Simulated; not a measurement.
# F6LiGd2Rh, PBE: a self-consistent calculation at fixed positions

Program: an electronic-structure code (development build), plane waves with its own PAW datasets. The cell is a known structure type with other elements put in, at an estimated volume. It was generated, and needn't be a real material.

## Input

Lengths are in Å, energies in eV and positions fractional. Keys for the starting density, mixing and convergence are left out.

```yaml
crystal:
  lattice:
    - [0.0, 4.20985954, 4.20985954]
    - [4.20985954, 0.0, 4.20985954]
    - [4.20985954, 4.20985954, 0.0]
  atoms:
    - { symbol: F, position: [0.767, 0.233, 0.233] }
    - { symbol: F, position: [0.233, 0.767, 0.233] }
    - { symbol: F, position: [0.233, 0.767, 0.767] }
    - { symbol: F, position: [0.767, 0.233, 0.767] }
    - { symbol: F, position: [0.233, 0.233, 0.767] }
    - { symbol: F, position: [0.767, 0.767, 0.233] }
    - { symbol: Li, position: [0.5, 0.5, 0.5] }
    - { symbol: Gd, position: [0.25, 0.25, 0.25] }
    - { symbol: Gd, position: [0.75, 0.75, 0.75] }
    - { symbol: Rh, position: [0.0, 0.0, 0.0] }
kpoints:
  mp_grid: { grid: [4, 4, 4], shift: [0.0, 0.0, 0.0] }
magnetization:
  spin_polarized: true
scf:
  occupations: { method: gaussian, width: 0.0385 }
hamiltonian:
  pseudopotentials: { kind: paw }
  xc: pbe
basis:
  ecutwfc: 420
```

## Result

- Free energy: -30124.5175 eV per cell, -3012.4517 eV per atom (its zero depends on the PAW datasets)
- Energy extrapolated to zero smearing: -30124.5054 eV per cell
- Valence electrons: 98
- k-points at the start of the run: 36 (the crystal's symmetry wasn't imposed)
- Spin: collinear
- Total spin moment of the cell: about 15.5 μB

Electrons near each atom are the smooth valence density's integral over a sphere (radii in Å: F 0.96, Li 1.40, Gd 1.40, Rh 1.40). The spheres may overlap, only waves up to 11 Å⁻¹ are summed, and the values aren't ionic charges. The spin moments are the program's own, from other spheres that don't overlap.

| Atom | Electrons | Spin moment, μB |
|---|---|---|
| F 1 | 6.72 | 0.04 |
| F 2 | 6.72 | 0.04 |
| F 3 | 6.72 | 0.04 |
| F 4 | 6.72 | 0.04 |
| F 5 | 6.72 | 0.04 |
| F 6 | 6.72 | 0.04 |
| Li 7 | 2.66 | 0.03 |
| Gd 8 | 15.62 | 6.71 |
| Gd 9 | 15.62 | 6.71 |
| Rh 10 | 17.08 | 0.68 |

Long-wave Fourier components of the smooth valence density, as its integral over the cell times exp(-iG·r), in electrons:

| h k l | d, Å | Re | Im |
|---|---|---|---|
| 0 0 1 | 4.861 | 15.8 | 0.00 |
| 0 1 0 | 4.861 | 15.8 | 0.00 |
| 1 0 0 | 4.861 | 15.8 | 0.00 |
| 1 1 1 | 4.861 | 15.8 | 0.00 |
| 0 1 1 | 4.210 | 1.83 | 0.00 |
| 1 0 1 | 4.210 | 1.83 | 0.00 |
| 1 1 0 | 4.210 | 1.83 | 0.00 |
| 0 1 -1 | 2.977 | 22.9 | 0.00 |
| 1 0 -1 | 2.977 | 22.9 | 0.00 |
| 1 1 2 | 2.977 | 22.9 | 0.00 |
| 1 2 1 | 2.977 | 22.9 | 0.00 |
| 1 -1 0 | 2.977 | 22.9 | 0.00 |
| 2 1 1 | 2.977 | 22.9 | 0.00 |
| 0 1 2 | 2.539 | 6.52 | 0.00 |

This state isn't known to be the ground state.
